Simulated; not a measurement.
# Zn4Ce2, a composed functional: a self-consistent calculation at fixed positions

Program: an electronic-structure code (development build), plane waves with its own PAW datasets. The cell is strained, with displaced atoms. It was generated, and needn't be a real material.

## Input

Lengths are in Å, energies in eV and positions fractional. Keys for the starting density, mixing and convergence are left out.

```yaml
crystal:
  lattice:
    - [-2.298446, 3.802203, 3.729057]
    - [4.528239, -0.051498, 0.009378]
    - [2.21461, 3.724251, -3.702455]
  atoms:
    - { symbol: Zn, position: [0.19485, 0.136185, 0.906946] }
    - { symbol: Zn, position: [0.622956, 0.138623, 0.243928] }
    - { symbol: Zn, position: [0.791704, 0.810816, 0.126907] }
    - { symbol: Zn, position: [0.406942, 0.90376, 0.777301] }
    - { symbol: Ce, position: [0.752074, 0.548829, 0.721969] }
    - { symbol: Ce, position: [0.183881, 0.457751, 0.332778] }
kpoints:
  mp_grid: { grid: [4, 5, 4], shift: [0.5, 0.0, 0.0] }
magnetization:
  spin_polarized: false
scf:
  occupations: { method: fermi_dirac }
  lower_state_search: "off"
hamiltonian:
  pseudopotentials: { kind: paw }
  xc: { exchange: { pbe: 0.87, rpw86: 0.13 }, correlation: vwn5 }
basis:
  ecutwfc: 420
```

## Result

- Free energy: -26725.7101 eV per cell, -4454.2850 eV per atom (its zero depends on the PAW datasets)
- Energy extrapolated to zero smearing: -26725.4621 eV per cell
- Valence electrons: 72
- k-points at the start of the run: 40
- Spin: not polarised

Electrons near each atom are the smooth valence density's integral over a sphere (radii in Å: Zn 1.40, Ce 1.40). The spheres may overlap, only waves up to 11 Å⁻¹ are summed, and the values aren't ionic charges.

| Atom | Electrons |
|---|---|
| Zn 1 | 11.50 |
| Zn 2 | 11.42 |
| Zn 3 | 11.49 |
| Zn 4 | 11.45 |
| Ce 5 | 9.45 |
| Ce 6 | 9.38 |

Long-wave Fourier components of the smooth valence density, as the integral over the cell of the density times exp(-iG·r), in electrons:

| h k l | d, Å | Re | Im |
|---|---|---|---|
| 1 0 0 | 5.310 | -6.54 | 2.57 |
| 0 0 1 | 5.272 | 12.7 | -0.86 |
| 1 -1 0 | 3.918 | 0.28 | -2.89 |
| 0 1 0 | 3.875 | 11.4 | 0.03 |
| 1 -1 -1 | 3.860 | -1.02 | -5.17 |
| 0 1 1 | 3.841 | 7.74 | 3.17 |
| 1 0 1 | 3.762 | 13.6 | -3.07 |
| 1 0 -1 | 3.720 | -10.4 | 3.26 |
| 2 -1 0 | 2.726 | 20.9 | 2.32 |
| 1 -1 1 | 2.721 | 18.4 | -2.89 |
| 2 -1 -1 | 2.698 | -1.80 | -2.11 |
| 0 1 -1 | 2.698 | 14.0 | -0.73 |
| 1 1 0 | 2.682 | -16.1 | -2.23 |
| 1 1 1 | 2.679 | 21.5 | -4.42 |

This state isn't known to be the ground state. Spin polarisation was switched off, and a magnetic state may lie much lower.
